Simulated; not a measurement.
# C4O2SH8, PBE: a self-consistent calculation at fixed positions

Program: an electronic-structure code (development build), plane waves with its own PAW datasets. The system is an isolated atom, molecule or cluster in a periodic box.

## Input

Lengths are in Å, energies in eV and positions fractional. Keys for the starting density, mixing and convergence are left out.

```yaml
crystal:
  lattice:
    - [12.281565, 0.0, 0.0]
    - [0.0, 13.514678, 0.0]
    - [0.0, 0.0, 11.872663]
  atoms:
    - { symbol: C, position: [0.400763159, 0.614611212, 0.553043659] }
    - { symbol: O, position: [0.503537413, 0.548134046, 0.526771546] }
    - { symbol: C, position: [0.47433464, 0.452663126, 0.541971745] }
    - { symbol: C, position: [0.419485291, 0.397649042, 0.45223665] }
    - { symbol: C, position: [0.587248654, 0.391873954, 0.554095667] }
    - { symbol: S, position: [0.602063046, 0.313533619, 0.432269925] }
    - { symbol: O, position: [0.490910514, 0.369163801, 0.356896009] }
    - { symbol: H, position: [0.42211718, 0.686466381, 0.534971088] }
    - { symbol: H, position: [0.393275217, 0.60699023, 0.643103991] }
    - { symbol: H, position: [0.345013512, 0.576188206, 0.511773654] }
    - { symbol: H, position: [0.43449162, 0.444109755, 0.61874039] }
    - { symbol: H, position: [0.364945369, 0.448885517, 0.404099864] }
    - { symbol: H, position: [0.369891776, 0.336280622, 0.469864534] }
    - { symbol: H, position: [0.58903646, 0.343952268, 0.621407125] }
    - { symbol: H, position: [0.654986488, 0.440159951, 0.562969345] }
kpoints:
  mp_grid: { grid: [1, 1, 1], shift: [0.0, 0.0, 0.0] }
magnetization:
  spin_polarized: false
scf:
  occupations: { method: fermi_dirac }
  lower_state_search: "off"
hamiltonian:
  pseudopotentials: { kind: paw }
  xc: pbe
basis:
  ecutwfc: 420
```

## Result

- Free energy: -3164.6112 eV per cell, -210.9741 eV per atom (its zero depends on the PAW datasets)
- Energy extrapolated to zero smearing: -3164.6112 eV per cell
- Valence electrons: 42
- k-points at the start of the run: 1
- Spin: not polarised

Electrons near each atom are the smooth valence density's integral over a sphere (radii in Å: C 1.06, O 0.95, S 1.32, H 0.66). The spheres may overlap, only waves up to 11 Å⁻¹ are summed, and the values aren't ionic charges.

| Atom | Electrons |
|---|---|
| C 1 | 4.65 |
| O 2 | 5.90 |
| C 3 | 5.06 |
| C 4 | 4.78 |
| C 5 | 4.56 |
| S 6 | 5.63 |
| O 7 | 5.71 |
| H 8 | 0.95 |
| H 9 | 0.90 |
| H 10 | 1.02 |
| H 11 | 0.96 |
| H 12 | 0.85 |
| H 13 | 0.93 |
| H 14 | 0.96 |
| H 15 | 0.91 |

Long-wave Fourier components of the smooth valence density, as its integral over the cell times exp(-iG·r), in electrons:

| h k l | d, Å | Re | Im |
|---|---|---|---|
| 0 1 0 | 13.515 | -30.4 | -12.0 |
| 1 0 0 | 12.282 | -35.8 | -1.69 |
| 0 0 1 | 11.873 | -35.8 | -1.80 |
| 1 1 0 | 9.089 | 31.2 | 12.7 |
| 1 -1 0 | 9.089 | 21.2 | -7.55 |
| 0 1 1 | 8.920 | 19.9 | 8.93 |
| 0 1 -1 | 8.920 | 32.5 | 9.32 |
| 1 0 1 | 8.536 | 30.8 | 3.33 |
| 1 0 -1 | 8.536 | 29.9 | -0.27 |
| 1 1 1 | 7.217 | -21.2 | -8.79 |
| 1 1 -1 | 7.217 | -32.5 | -10.7 |
| 1 -1 1 | 7.217 | -23.5 | 4.28 |
| 1 -1 -1 | 7.217 | -12.8 | 6.33 |
| 0 2 0 | 6.757 | 7.29 | 12.4 |

This state isn't known to be the ground state.
